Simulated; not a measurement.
# Si6Zr3Cu4, PBE: a self-consistent calculation at fixed positions

Program: an electronic-structure code (development build), plane waves with its own PAW datasets. The cell is strained, with displaced atoms. It was generated, and needn't be a real material.

## Input

Lengths are in Å, energies in eV and positions fractional. Keys for the starting density, mixing and convergence are left out.

```yaml
crystal:
  lattice:
    - [-0.009842, 3.758367, 0.002123]
    - [3.762066, -0.009842, 0.000157]
    - [1.875517, 1.866248, -14.181789]
  atoms:
    - { symbol: Si, position: [0.868775, 0.860471, 0.2879] }
    - { symbol: Si, position: [0.145782, 0.151809, 0.705881] }
    - { symbol: Zr, position: [0.00373, 0.016477, 0.007193] }
    - { symbol: Si, position: [0.755888, 0.246296, 0.499097] }
    - { symbol: Si, position: [0.252206, 0.7259, 0.504155] }
    - { symbol: Si, position: [0.477091, 0.460767, 0.079845] }
    - { symbol: Si, position: [0.535156, 0.560241, 0.920364] }
    - { symbol: Cu, position: [0.604558, 0.094125, 0.822169] }
    - { symbol: Cu, position: [0.077247, 0.578759, 0.821106] }
    - { symbol: Cu, position: [0.41773, 0.907689, 0.184218] }
    - { symbol: Cu, position: [0.884054, 0.412541, 0.178363] }
    - { symbol: Zr, position: [0.328034, 0.312115, 0.350207] }
    - { symbol: Zr, position: [0.700478, 0.683605, 0.65223] }
kpoints:
  mp_grid: { grid: [5, 5, 2], shift: [0.0, 0.0, 0.0] }
magnetization:
  spin_polarized: false
scf:
  occupations: { method: fermi_dirac }
  lower_state_search: "off"
hamiltonian:
  pseudopotentials: { kind: paw }
  xc: pbe
basis:
  ecutwfc: 420
```

## Result

- Free energy: -42873.6545 eV per cell, -3297.9734 eV per atom (its zero depends on the PAW datasets)
- Energy extrapolated to zero smearing: -42873.6018 eV per cell
- Valence electrons: 136
- k-points at the start of the run: 26
- Spin: not polarised

Electrons near each atom are the smooth valence density's integral over a sphere (radii in Å: Si 1.40, Zr 1.40, Cu 1.40). The spheres may overlap, only waves up to 11 Å⁻¹ are summed, and the values aren't ionic charges.

| Atom | Electrons |
|---|---|
| Si 1 | 3.56 |
| Si 2 | 3.52 |
| Zr 3 | 10.07 |
| Si 4 | 3.33 |
| Si 5 | 3.33 |
| Si 6 | 3.88 |
| Si 7 | 3.79 |
| Cu 8 | 18.92 |
| Cu 9 | 18.91 |
| Cu 10 | 18.98 |
| Cu 11 | 19.01 |
| Zr 12 | 10.10 |
| Zr 13 | 10.16 |

Long-wave Fourier components of the smooth valence density, as its integral over the cell times exp(-iG·r), in electrons:

| h k l | d, Å | Re | Im |
|---|---|---|---|
| 0 0 1 | 14.183 | 27.2 | -0.67 |
| 0 0 2 | 7.091 | -37.8 | -0.33 |
| 0 0 3 | 4.728 | -41.0 | 0.56 |
| 0 1 0 | 3.729 | -0.94 | -1.62 |
| 0 1 1 | 3.729 | -0.69 | -2.42 |
| 1 0 0 | 3.726 | 0.01 | 5.42 |
| 1 0 1 | 3.725 | -1.18 | 6.15 |
| 0 0 4 | 3.546 | -12.9 | -0.56 |
| 0 1 -1 | 3.496 | 13.3 | 0.20 |
| 0 1 2 | 3.495 | 16.3 | -0.90 |
| 1 0 -1 | 3.494 | 14.9 | -1.53 |
| 1 0 2 | 3.491 | 17.1 | -2.80 |
| 0 1 -2 | 3.135 | -5.21 | -0.64 |
| 0 1 3 | 3.135 | -3.03 | 1.46 |

This state isn't known to be the ground state.
